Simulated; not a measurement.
# TiPd3, PBE: a self-consistent calculation at fixed positions

Program: an electronic-structure code (development build), plane waves with its own PAW datasets. The cell is a known structure type with other elements put in, at an estimated volume. It was generated, and needn't be a real material.

## Input

Lengths are in Å, energies in eV and positions fractional. Keys for the starting density, mixing and convergence are left out.

```yaml
crystal:
  lattice:
    - [0.0, 3.55520929, 0.0]
    - [3.55520929, 0.0, 0.0]
    - [1.77760415, 1.77760415, -4.09754494]
  atoms:
    - { symbol: Ti, position: [0.0, 0.0, 0.0] }
    - { symbol: Pd, position: [0.5, 0.5, 0.0] }
    - { symbol: Pd, position: [0.75, 0.25, 0.5] }
    - { symbol: Pd, position: [0.25, 0.75, 0.5] }
kpoints:
  mp_grid: { grid: [6, 6, 5], shift: [0.0, 0.0, 0.0] }
magnetization:
  spin_polarized: false
scf:
  occupations: { method: fermi_dirac }
  lower_state_search: "off"
hamiltonian:
  pseudopotentials: { kind: paw }
  xc: pbe
basis:
  ecutwfc: 420
```

## Result

- Free energy: -23419.2943 eV per cell, -5854.8236 eV per atom (its zero depends on the PAW datasets)
- Energy extrapolated to zero smearing: -23419.2568 eV per cell
- Valence electrons: 66
- k-points at the start of the run: 55
- Spin: not polarised

Electrons near each atom are the smooth valence density's integral over a sphere (radii in Å: Ti 1.40, Pd 1.40). The spheres may overlap, only waves up to 11 Å⁻¹ are summed, and the values aren't ionic charges.

| Atom | Electrons |
|---|---|
| Ti 1 | 11.35 |
| Pd 2 | 17.80 |
| Pd 3 | 17.84 |
| Pd 4 | 17.84 |

Long-wave Fourier components of the smooth valence density, as the integral over the cell of the density times exp(-iG·r), in electrons:

| h k l | d, Å | Re | Im |
|---|---|---|---|
| 0 0 1 | 4.098 | -5.22 | 0.00 |
| 0 1 0 | 3.261 | -4.62 | 0.00 |
| 1 0 0 | 3.261 | -4.62 | 0.00 |
| 1 0 1 | 3.261 | -4.62 | 0.00 |
| 0 1 1 | 3.261 | -4.62 | 0.00 |
| 1 1 1 | 2.514 | -3.65 | 0.00 |
| 1 -1 0 | 2.514 | -3.65 | 0.00 |
| 0 1 -1 | 2.166 | -3.01 | 0.00 |
| 1 0 2 | 2.166 | -3.01 | 0.00 |
| 1 0 -1 | 2.166 | -3.01 | 0.00 |
| 0 1 2 | 2.166 | -3.01 | 0.00 |
| 1 1 0 | 2.143 | 29.6 | 0.00 |
| 1 -1 1 | 2.143 | 29.6 | 0.00 |
| 1 -1 -1 | 2.143 | 29.6 | 0.00 |

This state isn't known to be the ground state.
